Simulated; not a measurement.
# Li2Mn2Be2O8, r2SCAN: a self-consistent calculation at fixed positions

Program: an electronic-structure code (development build), plane waves with its own PAW datasets. The cell is a known structure type with other elements put in, then strained and with its atoms displaced. It was generated, and needn't be a real material.

## Input

Lengths are in Å, energies in eV and positions fractional. Keys for the starting density, mixing and convergence are left out.

```yaml
crystal:
  lattice:
    - [2.894134, 4.344943, -0.020894]
    - [2.870797, -4.329555, -0.009158]
    - [0.033174, 0.008542, -6.352797]
  atoms:
    - { symbol: Li, position: [0.68585, 0.351698, 0.741049] }
    - { symbol: Li, position: [0.326533, 0.673194, 0.264559] }
    - { symbol: Mn, position: [0.986007, 0.992804, 0.005396] }
    - { symbol: Mn, position: [0.97754, 0.994421, 0.509341] }
    - { symbol: Be, position: [0.316915, 0.653725, 0.806272] }
    - { symbol: Be, position: [0.664341, 0.344931, 0.230211] }
    - { symbol: O, position: [0.693045, 0.72966, 0.750899] }
    - { symbol: O, position: [0.298891, 0.273872, 0.265838] }
    - { symbol: O, position: [0.740886, 0.705175, 0.233388] }
    - { symbol: O, position: [0.20944, 0.260514, 0.759531] }
    - { symbol: O, position: [0.224414, 0.776916, 0.977743] }
    - { symbol: O, position: [0.792637, 0.24962, 0.456142] }
    - { symbol: O, position: [0.755891, 0.243328, 0.023697] }
    - { symbol: O, position: [0.18164, 0.715266, 0.53495] }
kpoints:
  mp_grid: { grid: [4, 4, 3], shift: [0.5, 0.5, 0.5] }
magnetization:
  spin_polarized: false
scf:
  occupations: { method: cold, width: 0.1366 }
  lower_state_search: "off"
hamiltonian:
  pseudopotentials: { kind: paw }
  xc: r2scan
basis:
  ecutwfc: 500
```

## Result

- Free energy: -12949.5824 eV per cell, -924.9702 eV per atom (its zero depends on the PAW datasets)
- Energy extrapolated to zero smearing: -12949.5597 eV per cell
- Valence electrons: 88
- k-points at the start of the run: 24
- Spin: not polarised

Electrons near each atom are the smooth valence density's integral over a sphere (radii in Å: Li 1.40, Mn 1.40, Be 1.31, O 0.95). The spheres may overlap, only waves up to 11 Å⁻¹ are summed, and the values aren't ionic charges.

| Atom | Electrons |
|---|---|
| Li 1 | 3.23 |
| Li 2 | 3.30 |
| Mn 3 | 14.20 |
| Mn 4 | 14.15 |
| Be 5 | 3.41 |
| Be 6 | 3.59 |
| O 7 | 5.53 |
| O 8 | 5.50 |
| O 9 | 5.55 |
| O 10 | 5.51 |
| O 11 | 5.71 |
| O 12 | 5.54 |
| O 13 | 5.61 |
| O 14 | 5.46 |

Long-wave Fourier components of the smooth valence density, as its integral over the cell times exp(-iG·r), in electrons:

| h k l | d, Å | Re | Im |
|---|---|---|---|
| 0 0 1 | 6.353 | 0.97 | -0.08 |
| 1 0 0 | 4.813 | 24.1 | 3.30 |
| 0 1 0 | 4.789 | 17.9 | 0.82 |
| 1 -1 0 | 4.337 | 20.7 | 1.49 |
| 1 0 1 | 3.855 | -0.50 | 1.96 |
| 0 1 1 | 3.838 | 0.22 | 1.98 |
| 1 0 -1 | 3.818 | -3.64 | -2.10 |
| 0 1 -1 | 3.811 | 3.76 | -0.20 |
| 1 -1 1 | 3.586 | -1.36 | -1.56 |
| 1 -1 -1 | 3.578 | 1.43 | -2.58 |
| 0 0 2 | 3.176 | 14.9 | -0.66 |
| 1 1 0 | 2.882 | 24.2 | 1.74 |
| 1 0 2 | 2.663 | 27.1 | -0.02 |
| 0 1 2 | 2.656 | 26.2 | -0.33 |

This state isn't known to be the ground state.
